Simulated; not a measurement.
# Ba2Mg2F8, r2SCAN: a self-consistent calculation at fixed positions

Program: an electronic-structure code (development build), plane waves with its own PAW datasets. The cell is strained, with displaced atoms. It was generated, and needn't be a real material.

## Input

Lengths are in Å, energies in eV and positions fractional. Keys for the starting density, mixing and convergence are left out.

```yaml
crystal:
  lattice:
    - [4.116966, 0.048425, -0.093046]
    - [1.973337, -7.164547, -0.0496]
    - [0.131208, -0.002468, -5.891464]
  atoms:
    - { symbol: Ba, position: [0.850708, 0.311269, 0.471595] }
    - { symbol: Ba, position: [0.13492, 0.712238, 0.927789] }
    - { symbol: Mg, position: [0.409907, 0.152135, 0.007173] }
    - { symbol: Mg, position: [0.581723, 0.857461, 0.526177] }
    - { symbol: F, position: [0.360043, 0.363949, 0.165167] }
    - { symbol: F, position: [0.721566, 0.61411, 0.679333] }
    - { symbol: F, position: [0.335397, 0.342088, 0.761974] }
    - { symbol: F, position: [0.638758, 0.660782, 0.240711] }
    - { symbol: F, position: [0.445468, 0.055282, 0.314034] }
    - { symbol: F, position: [0.501508, 0.944299, 0.792604] }
    - { symbol: F, position: [0.905099, 0.190312, 0.003502] }
    - { symbol: F, position: [0.083336, 0.846243, 0.498974] }
kpoints:
  mp_grid: { grid: [5, 3, 3], shift: [0.5, 0.0, 0.0] }
magnetization:
  spin_polarized: false
scf:
  occupations: { method: fermi_dirac }
  lower_state_search: "off"
hamiltonian:
  pseudopotentials: { kind: paw }
  xc: r2scan
basis:
  ecutwfc: 500
```

## Result

- Free energy: -22282.8210 eV per cell, -1856.9017 eV per atom (its zero depends on the PAW datasets)
- Energy extrapolated to zero smearing: -22282.8210 eV per cell
- Valence electrons: 96
- k-points at the start of the run: 23
- Spin: not polarised

Electrons near each atom are the smooth valence density's integral over a sphere (radii in Å: Ba 1.40, Mg 1.40, F 0.96). The spheres may overlap, only waves up to 11 Å⁻¹ are summed, and the values aren't ionic charges.

| Atom | Electrons |
|---|---|
| Ba 1 | 7.33 |
| Ba 2 | 7.33 |
| Mg 3 | 10.23 |
| Mg 4 | 10.52 |
| F 5 | 6.81 |
| F 6 | 6.80 |
| F 7 | 6.77 |
| F 8 | 6.72 |
| F 9 | 6.80 |
| F 10 | 6.86 |
| F 11 | 6.75 |
| F 12 | 6.76 |

Long-wave Fourier components of the smooth valence density, as its integral over the cell times exp(-iG·r), in electrons:

| h k l | d, Å | Re | Im |
|---|---|---|---|
| 0 1 0 | 7.187 | 8.11 | -1.36 |
| 0 0 1 | 5.887 | 0.09 | 3.15 |
| 0 1 1 | 4.558 | -8.30 | -16.9 |
| 0 1 -1 | 4.551 | 4.18 | -16.5 |
| 1 0 0 | 3.979 | -20.8 | -0.99 |
| 1 1 0 | 3.930 | -19.0 | -2.55 |
| 0 2 0 | 3.594 | -14.1 | 3.03 |
| 1 0 1 | 3.365 | -1.57 | -9.13 |
| 1 1 1 | 3.336 | -0.13 | 7.92 |
| 1 0 -1 | 3.233 | -1.01 | -13.4 |
| 1 1 -1 | 3.205 | 1.65 | 13.2 |
| 1 -1 0 | 3.158 | 2.62 | -5.08 |
| 1 2 0 | 3.085 | 0.73 | -1.29 |
| 0 2 1 | 3.070 | -12.5 | -18.3 |

This state isn't known to be the ground state.
